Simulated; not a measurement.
# Au2Ca2Sb2Gd2As2, PBE: a self-consistent calculation at fixed positions

Program: an electronic-structure code (development build), plane waves with its own PAW datasets. The cell is a stack of two films. It was generated, and needn't be a real material.

## Input

Lengths are in Å, energies in eV and positions fractional. Keys for the starting density, mixing and convergence are left out.

```yaml
crystal:
  lattice:
    - [4.339809, 0.011089, -0.02991]
    - [2.1603, -3.77929, -0.059786]
    - [-0.103204, 0.178621, 15.047503]
  atoms:
    - { symbol: Au, position: [0.136898, 0.718367, 0.364038] }
    - { symbol: Au, position: [0.404853, 0.016289, 0.078349] }
    - { symbol: Ca, position: [0.750528, 0.38494, 0.213669] }
    - { symbol: Ca, position: [0.729858, 0.350168, 0.497471] }
    - { symbol: Sb, position: [0.079315, 0.743701, 0.082698] }
    - { symbol: Sb, position: [0.443027, 0.025269, 0.363863] }
    - { symbol: Gd, position: [0.968422, 0.744363, 0.649069] }
    - { symbol: Gd, position: [0.360039, 0.017263, 0.857596] }
    - { symbol: As, position: [0.675773, 0.412432, 0.757456] }
    - { symbol: As, position: [0.989854, 0.728852, 0.94282] }
kpoints:
  mp_grid: { grid: [5, 5, 2], shift: [0.0, 0.0, 0.0] }
magnetization:
  spin_polarized: false
scf:
  occupations: { method: fermi_dirac }
  lower_state_search: "off"
hamiltonian:
  pseudopotentials: { kind: paw }
  xc: pbe
basis:
  ecutwfc: 420
```

## Result

- Free energy: -71265.8082 eV per cell, -7126.5808 eV per atom (its zero depends on the PAW datasets)
- Energy extrapolated to zero smearing: -71264.8969 eV per cell
- Valence electrons: 154
- k-points at the start of the run: 26
- Spin: not polarised

Electrons near each atom are the smooth valence density's integral over a sphere (radii in Å: Au 1.40, Ca 1.40, Sb 1.40, Gd 1.40, As 1.40). The spheres may overlap, only waves up to 11 Å⁻¹ are summed, and the values aren't ionic charges.

| Atom | Electrons |
|---|---|
| Au 1 | 18.24 |
| Au 2 | 18.27 |
| Ca 3 | 8.46 |
| Ca 4 | 8.51 |
| Sb 5 | 13.96 |
| Sb 6 | 13.56 |
| Gd 7 | 15.84 |
| Gd 8 | 15.95 |
| As 9 | 14.18 |
| As 10 | 14.61 |

Long-wave Fourier components of the smooth valence density, as its integral over the cell times exp(-iG·r), in electrons:

| h k l | d, Å | Re | Im |
|---|---|---|---|
| 0 0 1 | 15.043 | 14.9 | -3.01 |
| 0 0 2 | 7.522 | 1.35 | 11.8 |
| 0 0 3 | 5.014 | 17.3 | -27.9 |
| 0 1 0 | 3.784 | 12.8 | 27.7 |
| 1 0 0 | 3.773 | 6.60 | -9.92 |
| 0 0 4 | 3.761 | -31.9 | -11.5 |
| 1 1 0 | 3.756 | -3.38 | 12.0 |
| 0 1 -1 | 3.691 | 13.1 | 14.7 |
| 1 1 -1 | 3.664 | -18.0 | -3.87 |
| 1 0 -1 | 3.660 | 12.9 | -16.7 |
| 1 0 1 | 3.660 | -17.4 | -9.04 |
| 0 1 1 | 3.649 | 17.5 | -1.65 |
| 1 1 1 | 3.624 | -13.0 | -3.36 |
| 0 1 -2 | 3.413 | 12.0 | 3.58 |

This state isn't known to be the ground state.
